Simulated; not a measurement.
# Al4Cd2La4, PBE: a self-consistent calculation at fixed positions

Program: an electronic-structure code (development build), plane waves with its own PAW datasets. The cell is a known structure type with other elements put in, at an estimated volume. It was generated, and needn't be a real material.

## Input

Lengths are in Å, energies in eV and positions fractional. Keys for the starting density, mixing and convergence are left out.

```yaml
crystal:
  lattice:
    - [4.158961, 0.0, 0.0]
    - [-2.07948, 3.601766, 0.0]
    - [0.0, 0.0, 16.747908]
  atoms:
    - { symbol: Al, position: [0.6667, 0.3333, 0.006] }
    - { symbol: Al, position: [0.3334, 0.6667, 0.506] }
    - { symbol: Al, position: [0.6667, 0.3333, 0.494] }
    - { symbol: Al, position: [0.3333, 0.6666, 0.994] }
    - { symbol: Cd, position: [0.3333, 0.6667, 0.25] }
    - { symbol: Cd, position: [0.6666, 0.3333, 0.75] }
    - { symbol: La, position: [0.0, 0.0, 0.11982] }
    - { symbol: La, position: [0.0, 0.0, 0.61982] }
    - { symbol: La, position: [0.0, 0.0, 0.38018] }
    - { symbol: La, position: [0.0, 0.0, 0.88018] }
kpoints:
  mp_grid: { grid: [5, 5, 1], shift: [0.0, 0.0, 0.5] }
magnetization:
  spin_polarized: false
scf:
  occupations: { method: fermi_dirac }
  lower_state_search: "off"
hamiltonian:
  pseudopotentials: { kind: paw }
  xc: pbe
basis:
  ecutwfc: 420
```

## Result

- Free energy: -43660.7788 eV per cell, -4366.0779 eV per atom (its zero depends on the PAW datasets)
- Energy extrapolated to zero smearing: -43660.6287 eV per cell
- Valence electrons: 96
- k-points at the start of the run: 13
- Spin: not polarised

Electrons near each atom are the smooth valence density's integral over a sphere (radii in Å: Al 1.40, Cd 1.40, La 1.40). The spheres may overlap, only waves up to 11 Å⁻¹ are summed, and the values aren't ionic charges.

| Atom | Electrons |
|---|---|
| Al 1 | 2.52 |
| Al 2 | 2.52 |
| Al 3 | 2.52 |
| Al 4 | 2.52 |
| Cd 5 | 18.80 |
| Cd 6 | 18.80 |
| La 7 | 8.30 |
| La 8 | 8.30 |
| La 9 | 8.30 |
| La 10 | 8.30 |

Long-wave Fourier components of the smooth valence density, as its integral over the cell times exp(-iG·r), in electrons:

| h k l | d, Å | Re | Im |
|---|---|---|---|
| 0 0 2 | 8.374 | -25.2 | 0.00 |
| 0 0 4 | 4.187 | 12.7 | 0.00 |
| 1 0 0 | 3.602 | 3.87 | 0.00 |
| 0 1 0 | 3.602 | 3.88 | 0.00 |
| 1 -1 0 | 3.602 | 3.87 | 0.00 |
| 1 0 1 | 3.521 | -25.5 | -0.01 |
| 1 0 -1 | 3.521 | 25.5 | 0.01 |
| 0 1 1 | 3.521 | 25.5 | 0.00 |
| 0 1 -1 | 3.521 | -25.5 | 0.00 |
| 1 -1 1 | 3.521 | 25.5 | 0.01 |
| 1 -1 -1 | 3.521 | -25.5 | -0.01 |
| 1 0 2 | 3.309 | 14.1 | 0.00 |
| 1 0 -2 | 3.309 | 14.1 | 0.00 |
| 0 1 2 | 3.309 | 14.1 | 0.00 |

This state isn't known to be the ground state.
